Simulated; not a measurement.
# Ho2Te2, a composed functional: a self-consistent calculation at fixed positions

Program: an electronic-structure code (development build), plane waves with its own PAW datasets. The cell is a slab in vacuum. It was generated, and needn't be a real material.

## Input

Lengths are in Å, energies in eV and positions fractional. Keys for the starting density, mixing and convergence are left out.

```yaml
crystal:
  lattice:
    - [4.334615, 0.0, 0.0]
    - [2.161586, 3.758762, 0.0]
    - [0.0, 0.0, 16.995092]
  atoms:
    - { symbol: Ho, position: [0.238279, 0.36357, 0.145915] }
    - { symbol: Ho, position: [0.522828, 0.680548, 0.387315] }
    - { symbol: Te, position: [0.641573, 0.585741, 0.050856] }
    - { symbol: Te, position: [0.875774, 0.96639, 0.232074] }
kpoints:
  mp_grid: { grid: [5, 5, 1], shift: [0.5, 0.5, 0.0] }
magnetization:
  spin_polarized: false
scf:
  occupations: { method: fermi_dirac, width: 0.0185 }
  lower_state_search: standard
hamiltonian:
  pseudopotentials: { kind: paw }
  xc: { exchange: r2scan, correlation: pbe }
basis:
  ecutwfc: 500
```

## Result

- Free energy: -36643.4362 eV per cell, -9160.8591 eV per atom (its zero depends on the PAW datasets)
- Energy extrapolated to zero smearing: -36643.3877 eV per cell
- Valence electrons: 74
- k-points at the start of the run: 13
- Spin: not polarised

Electrons near each atom are the smooth valence density's integral over a sphere (radii in Å: Ho 1.40, Te 1.40). The spheres may overlap, only waves up to 11 Å⁻¹ are summed, and the values aren't ionic charges.

| Atom | Electrons |
|---|---|
| Ho 1 | 19.02 |
| Ho 2 | 18.70 |
| Te 3 | 14.21 |
| Te 4 | 14.30 |

Long-wave Fourier components of the smooth valence density, as its integral over the cell times exp(-iG·r), in electrons:

| h k l | d, Å | Re | Im |
|---|---|---|---|
| 0 0 1 | 16.995 | 13.7 | -50.2 |
| 0 0 2 | 8.498 | -4.64 | -11.8 |
| 0 0 3 | 5.665 | -3.85 | -20.4 |
| 0 0 4 | 4.249 | -15.4 | 6.85 |
| 0 1 0 | 3.759 | -15.2 | 10.3 |
| 1 0 0 | 3.758 | -13.0 | 3.41 |
| 1 1 0 | 3.753 | -0.23 | -7.10 |
| 0 1 1 | 3.670 | -5.11 | -7.32 |
| 0 1 -1 | 3.670 | -12.9 | -16.1 |
| 1 0 1 | 3.669 | 6.11 | 1.42 |
| 1 0 -1 | 3.669 | 6.51 | -5.12 |
| 1 1 1 | 3.664 | -5.03 | 7.53 |
| 1 1 -1 | 3.664 | -12.0 | 6.84 |
| 0 1 2 | 3.438 | -35.8 | 13.4 |

This state isn't known to be the ground state.
